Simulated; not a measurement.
# Ni2Li2F6, PBE: a self-consistent calculation at fixed positions

Program: an electronic-structure code (development build), plane waves with its own PAW datasets. The cell is a known structure type with other elements put in, at an estimated volume. It was generated, and needn't be a real material.

## Input

Lengths are in Å, energies in eV and positions fractional. Keys for the starting density, mixing and convergence are left out.

```yaml
crystal:
  lattice:
    - [2.84627753, 0.0, 0.0]
    - [1.42313877, -4.72284389, 0.0]
    - [0.0, 0.0, -6.94685586]
  symmetry: { detect: false, time_reversal: true }
  atoms:
    - { symbol: Ni, position: [0.0, 0.0, 0.0], spin: 2.0 }
    - { symbol: Ni, position: [0.0, 0.0, 0.5], spin: 2.0 }
    - { symbol: Li, position: [0.254, 0.492, 0.75] }
    - { symbol: Li, position: [0.746, 0.508, 0.25] }
    - { symbol: F, position: [0.9276, 0.1448, 0.75] }
    - { symbol: F, position: [0.0724, 0.8552, 0.25] }
    - { symbol: F, position: [0.6273, 0.7454, 0.9424] }
    - { symbol: F, position: [0.3727, 0.2546, 0.4424] }
    - { symbol: F, position: [0.3727, 0.2546, 0.0576] }
    - { symbol: F, position: [0.6273, 0.7454, 0.5576] }
kpoints:
  mp_grid: { grid: [7, 4, 3], shift: [0.0, 0.5, 0.5] }
magnetization:
  spin_polarized: true
scf:
  occupations: { method: fermi_dirac }
  lower_state_search: standard
hamiltonian:
  pseudopotentials: { kind: paw }
  xc: pbe
basis:
  ecutwfc: 420
```

## Result

- Free energy: -16942.4173 eV per cell, -1694.2417 eV per atom (its zero depends on the PAW datasets)
- Energy extrapolated to zero smearing: -16942.4172 eV per cell
- Valence electrons: 84
- k-points at the start of the run: 42
- Spin: collinear
- Total spin moment of the cell: about 0.0 μB

Electrons near each atom are the smooth valence density's integral over a sphere (radii in Å: Ni 1.38, Li 1.40, F 0.96). The spheres may overlap, only waves up to 11 Å⁻¹ are summed, and the values aren't ionic charges. The spin moments are the program's own, from other spheres that don't overlap.

| Atom | Electrons | Spin moment, μB |
|---|---|---|
| Ni 1 | 18.64 | 1.57 |
| Ni 2 | 18.64 | -1.57 |
| Li 3 | 2.69 | 0.00 |
| Li 4 | 2.69 | 0.00 |
| F 5 | 6.80 | 0.00 |
| F 6 | 6.80 | 0.00 |
| F 7 | 6.78 | 0.10 |
| F 8 | 6.78 | -0.10 |
| F 9 | 6.78 | 0.10 |
| F 10 | 6.78 | -0.10 |

Long-wave Fourier components of the smooth valence density, as its integral over the cell times exp(-iG·r), in electrons:

| h k l | d, Å | Re | Im |
|---|---|---|---|
| 0 1 0 | 4.723 | 34.0 | 0.00 |
| 0 1 1 | 3.906 | 1.23 | 0.00 |
| 0 1 -1 | 3.906 | -1.23 | 0.00 |
| 0 0 2 | 3.473 | 30.5 | 0.00 |
| 0 1 2 | 2.798 | 22.6 | 0.00 |
| 0 1 -2 | 2.798 | 22.6 | 0.00 |
| 1 1 0 | 2.725 | 20.4 | 0.00 |
| 1 0 0 | 2.725 | 20.4 | 0.00 |
| 1 1 1 | 2.537 | 6.04 | 0.00 |
| 1 1 -1 | 2.537 | -6.04 | 0.00 |
| 1 0 1 | 2.537 | -6.04 | 0.00 |
| 1 0 -1 | 2.537 | 6.04 | 0.00 |
| 0 2 0 | 2.361 | 5.89 | 0.00 |
| 0 2 1 | 2.236 | 8.66 | 0.00 |

This state isn't known to be the ground state.
